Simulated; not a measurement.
# Sc4Si8Ca5C5N10, RPBE: a self-consistent calculation at fixed positions

Program: an electronic-structure code (development build), plane waves with its own PAW datasets. The cell is a stack of two films. It was generated, and needn't be a real material.

## Input

Lengths are in Å, energies in eV and positions fractional. Keys for the starting density, mixing and convergence are left out.

```yaml
crystal:
  lattice:
    - [3.821764, -0.071105, -0.010921]
    - [-1.972458, 3.311649, -0.01071]
    - [-0.120553, -0.206123, 40.935385]
  atoms:
    - { symbol: Sc, position: [0.776382, 0.164067, 0.070385] }
    - { symbol: Sc, position: [0.769599, 0.161933, 0.165586] }
    - { symbol: Sc, position: [0.765395, 0.160644, 0.259428] }
    - { symbol: Sc, position: [0.772534, 0.156842, 0.35411] }
    - { symbol: Si, position: [0.100494, 0.827264, 0.024977] }
    - { symbol: Si, position: [0.103434, 0.814822, 0.118728] }
    - { symbol: Si, position: [0.10749, 0.831672, 0.2133] }
    - { symbol: Si, position: [0.121617, 0.838531, 0.306447] }
    - { symbol: Si, position: [0.428919, 0.48894, 0.023895] }
    - { symbol: Si, position: [0.434421, 0.504554, 0.11812] }
    - { symbol: Si, position: [0.434979, 0.499974, 0.21247] }
    - { symbol: Si, position: [0.427677, 0.494187, 0.307304] }
    - { symbol: Ca, position: [0.82188, 0.283397, 0.46357] }
    - { symbol: Ca, position: [0.152126, 0.953157, 0.586545] }
    - { symbol: Ca, position: [0.490614, 0.628074, 0.709961] }
    - { symbol: Ca, position: [0.812808, 0.286892, 0.830946] }
    - { symbol: Ca, position: [0.153137, 0.957242, 0.953782] }
    - { symbol: C, position: [0.147453, 0.954841, 0.403595] }
    - { symbol: C, position: [0.486832, 0.61901, 0.525947] }
    - { symbol: C, position: [0.824431, 0.294077, 0.647524] }
    - { symbol: C, position: [0.159572, 0.959844, 0.770395] }
    - { symbol: C, position: [0.48582, 0.616278, 0.892017] }
    - { symbol: "N", position: [0.485117, 0.610563, 0.493763] }
    - { symbol: "N", position: [0.817995, 0.287229, 0.617217] }
    - { symbol: "N", position: [0.153935, 0.965196, 0.737872] }
    - { symbol: "N", position: [0.481903, 0.62415, 0.860617] }
    - { symbol: "N", position: [0.823122, 0.297799, 0.982369] }
    - { symbol: "N", position: [0.156675, 0.962288, 0.434541] }
    - { symbol: "N", position: [0.497166, 0.618571, 0.556471] }
    - { symbol: "N", position: [0.824956, 0.293702, 0.6793] }
    - { symbol: "N", position: [0.14823, 0.945018, 0.801306] }
    - { symbol: "N", position: [0.495069, 0.622231, 0.922419] }
kpoints:
  mp_grid: { grid: [6, 6, 1], shift: [0.5, 0.0, 0.5] }
magnetization:
  spin_polarized: false
scf:
  occupations: { method: fermi_dirac }
  lower_state_search: "off"
hamiltonian:
  pseudopotentials: { kind: paw }
  xc: rpbe
basis:
  ecutwfc: 420
```

## Result

- Free energy: -27908.4692 eV per cell, -872.1397 eV per atom (its zero depends on the PAW datasets)
- Energy extrapolated to zero smearing: -27908.3102 eV per cell
- Valence electrons: 196
- k-points at the start of the run: 18
- Spin: not polarised

Electrons near each atom are the smooth valence density's integral over a sphere (radii in Å: Sc 1.40, Si 1.40, Ca 1.40, C 1.06, N 1.02). The spheres may overlap, only waves up to 11 Å⁻¹ are summed, and the values aren't ionic charges.

| Atom | Electrons |
|---|---|
| Sc 1 | 9.61 |
| Sc 2 | 9.61 |
| Sc 3 | 9.62 |
| Sc 4 | 9.41 |
| Si 5 | 3.89 |
| Si 6 | 3.98 |
| Si 7 | 3.99 |
| Si 8 | 3.99 |
| Si 9 | 3.81 |
| Si 10 | 3.98 |
| Si 11 | 3.99 |
| Si 12 | 3.99 |
| Ca 13 | 8.45 |
| Ca 14 | 8.44 |
| Ca 15 | 8.46 |
| Ca 16 | 8.45 |
| Ca 17 | 8.52 |
| C 18 | 4.13 |
| C 19 | 4.88 |
| C 20 | 4.97 |
| C 21 | 4.79 |
| C 22 | 5.00 |
| N 23 | 5.16 |
| N 24 | 5.32 |
| N 25 | 5.14 |
| N 26 | 5.23 |
| N 27 | 4.52 |
| N 28 | 5.21 |
| N 29 | 5.29 |
| N 30 | 5.18 |
| N 31 | 5.25 |
| N 32 | 5.29 |

Long-wave Fourier components of the smooth valence density, as its integral over the cell times exp(-iG·r), in electrons:

| h k l | d, Å | Re | Im |
|---|---|---|---|
| 0 0 1 | 40.933 | 2.29 | 0.40 |
| 0 0 2 | 20.467 | -0.62 | -2.12 |
| 0 0 3 | 13.644 | -1.38 | 1.92 |
| 0 0 4 | 10.233 | 2.89 | 0.49 |
| 0 0 5 | 8.187 | -1.41 | -1.11 |
| 0 0 6 | 6.822 | 0.35 | 4.73 |
| 0 0 7 | 5.848 | 6.35 | -0.37 |
| 0 0 8 | 5.117 | -13.1 | 22.1 |
| 0 0 9 | 4.548 | -16.0 | -13.6 |
| 0 0 10 | 4.093 | -13.3 | 8.81 |
| 0 0 11 | 3.721 | 7.33 | 12.0 |
| 0 0 12 | 3.411 | 6.90 | -2.26 |
| 1 -1 0 | 3.354 | -15.4 | 11.5 |
| 1 -1 -1 | 3.343 | -11.3 | -12.9 |

This state isn't known to be the ground state.
